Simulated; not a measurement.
# S4Cs2Fe2, PBE: a self-consistent calculation at fixed positions

Program: an electronic-structure code (development build), plane waves with its own PAW datasets. The cell is a known structure type with other elements put in, at an estimated volume. It was generated, and needn't be a real material.

## Input

Lengths are in Å, energies in eV and positions fractional. Keys for the starting density, mixing and convergence are left out.

```yaml
crystal:
  lattice:
    - [0.0, 0.0, 5.922456]
    - [6.854695, 0.0, 0.0]
    - [3.427347, 5.938908, -2.961228]
  atoms:
    - { symbol: S, position: [0.865, 0.085, 0.23] }
    - { symbol: S, position: [0.635, 0.915, 0.77] }
    - { symbol: S, position: [0.135, 0.315, 0.77] }
    - { symbol: S, position: [0.365, 0.685, 0.23] }
    - { symbol: Cs, position: [0.28, 0.72, 0.56] }
    - { symbol: Cs, position: [0.72, 0.28, 0.44] }
    - { symbol: Fe, position: [0.0, 0.0, 0.0] }
    - { symbol: Fe, position: [0.5, 0.0, 0.0] }
kpoints:
  mp_grid: { grid: [4, 3, 3], shift: [0.0, 0.0, 0.5] }
magnetization:
  spin_polarized: false
scf:
  occupations: { method: fermi_dirac }
  lower_state_search: "off"
hamiltonian:
  pseudopotentials: { kind: paw }
  xc: pbe
basis:
  ecutwfc: 420
```

## Result

- Free energy: -23909.4629 eV per cell, -2988.6829 eV per atom (its zero depends on the PAW datasets)
- Energy extrapolated to zero smearing: -23909.2549 eV per cell
- Valence electrons: 74
- k-points at the start of the run: 14
- Spin: not polarised

Electrons near each atom are the smooth valence density's integral over a sphere (radii in Å: S 1.32, Cs 1.40, Fe 1.40). The spheres may overlap, only waves up to 11 Å⁻¹ are summed, and the values aren't ionic charges.

| Atom | Electrons |
|---|---|
| S 1 | 5.27 |
| S 2 | 5.27 |
| S 3 | 5.27 |
| S 4 | 5.27 |
| Cs 5 | 6.83 |
| Cs 6 | 6.83 |
| Fe 7 | 15.36 |
| Fe 8 | 15.30 |

Long-wave Fourier components of the smooth valence density, as its integral over the cell times exp(-iG·r), in electrons:

| h k l | d, Å | Re | Im |
|---|---|---|---|
| 0 0 1 | 5.939 | 19.2 | 0.00 |
| 0 1 0 | 5.937 | 30.9 | 0.00 |
| 0 1 1 | 5.937 | 30.9 | 0.00 |
| 1 0 0 | 5.300 | -2.27 | 0.00 |
| 1 0 -1 | 5.300 | -2.27 | 0.00 |
| 1 -1 -1 | 4.481 | 10.6 | 0.00 |
| 1 1 0 | 4.481 | 10.6 | 0.00 |
| 1 -1 0 | 3.577 | -7.57 | 12.8 |
| 1 1 -1 | 3.577 | -7.57 | 12.8 |
| 1 1 1 | 3.577 | -7.57 | -12.8 |
| 1 -1 -2 | 3.577 | -7.57 | -12.8 |
| 0 1 -1 | 3.429 | 26.0 | 0.00 |
| 0 1 2 | 3.429 | 26.0 | 0.00 |
| 0 2 1 | 3.427 | 21.7 | 0.00 |

This state isn't known to be the ground state.
